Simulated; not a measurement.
# RePd3, PBE: a self-consistent calculation at fixed positions

Program: an electronic-structure code (development build), plane waves with its own PAW datasets. The cell is a known structure type with other elements put in, then strained and with its atoms displaced. It was generated, and needn't be a real material.

## Input

Lengths are in Å, energies in eV and positions fractional. Keys for the starting density, mixing and convergence are left out.

```yaml
crystal:
  lattice:
    - [3.818045, 0.011592, -0.00134]
    - [0.011592, 3.80144, -0.004158]
    - [-0.00134, -0.004158, 3.821653]
  atoms:
    - { symbol: Re, position: [0.0096, 0.951312, 0.985628] }
    - { symbol: Pd, position: [0.026098, 0.461213, 0.546577] }
    - { symbol: Pd, position: [0.443653, 0.018604, 0.474144] }
    - { symbol: Pd, position: [0.543672, 0.48257, 0.970307] }
kpoints:
  mp_grid: { grid: [5, 5, 5], shift: [0.0, 0.5, 0.0] }
magnetization:
  spin_polarized: false
scf:
  occupations: { method: fermi_dirac }
  lower_state_search: "off"
hamiltonian:
  pseudopotentials: { kind: paw }
  xc: pbe
basis:
  ecutwfc: 420
```

## Result

- Free energy: -31783.9100 eV per cell, -7945.9775 eV per atom (its zero depends on the PAW datasets)
- Energy extrapolated to zero smearing: -31783.8237 eV per cell
- Valence electrons: 69
- k-points at the start of the run: 63
- Spin: not polarised

Electrons near each atom are the smooth valence density's integral over a sphere (radii in Å: Re 1.40, Pd 1.40). The spheres may overlap, only waves up to 11 Å⁻¹ are summed, and the values aren't ionic charges.

| Atom | Electrons |
|---|---|
| Re 1 | 13.80 |
| Pd 2 | 17.89 |
| Pd 3 | 17.81 |
| Pd 4 | 17.76 |

Long-wave Fourier components of the smooth valence density, as its integral over the cell times exp(-iG·r), in electrons:

| h k l | d, Å | Re | Im |
|---|---|---|---|
| 0 0 1 | 3.822 | -2.97 | 5.17 |
| 1 0 0 | 3.818 | -2.30 | -3.87 |
| 0 1 0 | 3.801 | -3.52 | -3.28 |
| 1 1 0 | 2.702 | -3.37 | -3.37 |
| 1 0 -1 | 2.702 | -2.44 | 4.28 |
| 1 0 1 | 2.700 | -3.62 | 11.1 |
| 0 1 -1 | 2.698 | -4.57 | 10.7 |
| 0 1 1 | 2.692 | -3.46 | -1.30 |
| 1 -1 0 | 2.686 | -2.57 | -7.17 |
| 1 1 -1 | 2.208 | 29.6 | 1.64 |
| 1 1 1 | 2.204 | 29.5 | 3.46 |
| 1 -1 1 | 2.198 | 26.6 | -3.55 |
| 1 -1 -1 | 2.196 | 28.2 | -5.30 |
| 0 0 2 | 1.911 | 22.7 | 1.65 |

This state isn't known to be the ground state.
